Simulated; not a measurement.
# Pu2N2, r2SCAN +U: a self-consistent calculation at fixed positions

Program: an electronic-structure code (development build), plane waves with its own PAW datasets. The cell is a known structure type with other elements put in, at an estimated volume. It was generated, and needn't be a real material.

## Input

Lengths are in Å, energies in eV and positions fractional. Keys for the starting density, mixing and convergence are left out.

```yaml
crystal:
  lattice:
    - [5.04827724, 2.52413862, 2.52413862]
    - [2.52413862, 5.04827724, 2.52413862]
    - [2.52413862, 2.52413862, 5.04827724]
  atoms:
    - { symbol: Pu, position: [0.0, 0.0, 0.0], spin: 5.0 }
    - { symbol: Pu, position: [0.5, 0.5, 0.5], spin: 5.0 }
    - { symbol: "N", position: [0.25, 0.25, 0.25] }
    - { symbol: "N", position: [0.75, 0.75, 0.75] }
kpoints:
  mp_grid: { grid: [6, 6, 6], shift: [0.5, 0.5, 0.5] }
magnetization:
  spin_polarized: true
scf:
  occupations: { method: gaussian, width: 0.0694 }
hamiltonian:
  pseudopotentials: { kind: paw }
  xc: r2scan
  hubbard:
    projectors: all-electron-ortho-atomic
    sites: [{ species: Pu, l: f, u_eff: 2.01 }]
basis:
  ecutwfc: 500
```

## Result

- Free energy: -30931.5766 eV per cell, -7732.8942 eV per atom (its zero depends on the PAW datasets)
- Energy extrapolated to zero smearing: -30931.5762 eV per cell
- Valence electrons: 42
- k-points at the start of the run: 108 (the crystal's symmetry wasn't imposed)
- Spin: collinear
- Total spin moment of the cell: about 9.9 μB

Electrons near each atom are the smooth valence density's integral over a sphere (radii in Å: Pu 1.40, N 1.02). The spheres may overlap, only waves up to 11 Å⁻¹ are summed, and the values aren't ionic charges. The spin moments are the program's own, from other spheres that don't overlap.

| Atom | Electrons | Spin moment, μB |
|---|---|---|
| Pu 1 | 13.29 | 4.50 |
| Pu 2 | 13.29 | 4.50 |
| N 3 | 4.86 | -0.22 |
| N 4 | 4.86 | -0.22 |

Long-wave Fourier components of the smooth valence density, as the integral over the cell of the density times exp(-iG·r), in electrons:

| h k l | d, Å | Re | Im |
|---|---|---|---|
| 0 1 1 | 2.915 | 7.50 | 0.00 |
| 1 0 1 | 2.915 | 7.50 | 0.00 |
| 1 1 0 | 2.915 | 7.50 | 0.00 |
| 2 2 2 | 2.915 | 7.50 | 0.00 |
| 1 2 1 | 2.524 | 17.5 | 0.00 |
| 1 1 2 | 2.524 | 17.6 | 0.00 |
| 2 1 1 | 2.524 | 17.5 | 0.00 |
| 0 1 -1 | 1.785 | 8.10 | 0.00 |
| 1 0 -1 | 1.785 | 8.10 | 0.00 |
| 1 -1 0 | 1.785 | 8.17 | 0.00 |
| 2 3 3 | 1.785 | 8.10 | 0.00 |
| 3 3 2 | 1.785 | 8.19 | 0.00 |
| 3 2 3 | 1.785 | 8.10 | 0.00 |
| 1 3 2 | 1.522 | 0.43 | 0.00 |

This state isn't known to be the ground state. An open f shell has many self-consistent states, and a run often ends in a higher one.
